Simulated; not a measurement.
# Fe2Rb2S4, r2SCAN +U: a self-consistent calculation at fixed positions

Program: an electronic-structure code (development build), plane waves with its own PAW datasets. The cell matches entry 1008342 of the Crystallography Open Database, at 1.020 times its volume per atom.

## Input

Lengths are in Å, energies in eV and positions fractional. Keys for the starting density, mixing and convergence are left out.

```yaml
crystal:
  lattice:
    - [3.61842931, 5.84817501, 0.0]
    - [3.61842931, -5.84817501, 0.0]
    - [2.06723096, 0.0, -5.06560977]
  atoms:
    - { symbol: Fe, position: [0.0, 0.0, 0.75] }
    - { symbol: Fe, position: [0.0, 0.0, 0.25] }
    - { symbol: Rb, position: [0.354, 0.646, 0.75] }
    - { symbol: Rb, position: [0.646, 0.354, 0.25] }
    - { symbol: S, position: [0.299, 0.079, 0.93] }
    - { symbol: S, position: [0.921, 0.701, 0.57] }
    - { symbol: S, position: [0.701, 0.921, 0.07] }
    - { symbol: S, position: [0.079, 0.299, 0.43] }
kpoints:
  mp_grid: { grid: [3, 3, 4], shift: [0.0, 0.0, 0.5] }
magnetization:
  spin_polarized: true
scf:
  occupations: { method: fermi_dirac }
hamiltonian:
  pseudopotentials: { kind: paw }
  xc: r2scan
  hubbard:
    projectors: all-electron-ortho-atomic
    sites: [{ species: Fe, l: d, u: 2.65, j: 0.5 }]
basis:
  ecutwfc: 500
```

## Result

- Free energy: -19156.9443 eV per cell, -2394.6180 eV per atom (its zero depends on the PAW datasets)
- Energy extrapolated to zero smearing: -19156.9442 eV per cell
- Valence electrons: 74
- k-points at the start of the run: 18 (the crystal's symmetry wasn't imposed)
- Spin: collinear
- Total spin moment of the cell: about 0.0 μB

Electrons near each atom are the smooth valence density's integral over a sphere (radii in Å: Fe 1.40, Rb 1.40, S 1.32). The spheres may overlap, only waves up to 11 Å⁻¹ are summed, and the values aren't ionic charges. The spin moments are the program's own, from other spheres that don't overlap.

| Atom | Electrons | Spin moment, μB |
|---|---|---|
| Fe 1 | 15.70 | 3.48 |
| Fe 2 | 15.70 | -3.48 |
| Rb 3 | 7.45 | 0.00 |
| Rb 4 | 7.45 | 0.00 |
| S 5 | 5.41 | -0.03 |
| S 6 | 5.41 | -0.03 |
| S 7 | 5.41 | 0.03 |
| S 8 | 5.41 | 0.03 |

Long-wave Fourier components of the smooth valence density, as its integral over the cell times exp(-iG·r), in electrons:

| h k l | d, Å | Re | Im |
|---|---|---|---|
| 1 -1 0 | 5.848 | 28.7 | 0.00 |
| 0 1 0 | 5.814 | 25.7 | 0.00 |
| 1 0 0 | 5.814 | 25.7 | 0.00 |
| 0 1 1 | 4.648 | -2.19 | 0.00 |
| 1 0 1 | 4.648 | 2.19 | 0.00 |
| 1 -1 1 | 3.829 | -4.19 | 0.00 |
| 1 -1 -1 | 3.829 | 4.19 | 0.00 |
| 1 -2 0 | 3.370 | 30.3 | 0.00 |
| 2 -1 0 | 3.370 | 30.3 | 0.00 |
| 1 1 0 | 3.350 | 24.4 | 0.00 |
| 0 1 -1 | 3.318 | 15.4 | 0.00 |
| 1 0 -1 | 3.318 | -15.4 | 0.00 |
| 1 -2 -1 | 3.090 | 3.40 | 0.00 |
| 2 -1 1 | 3.090 | -3.40 | 0.00 |

This state isn't known to be the ground state.
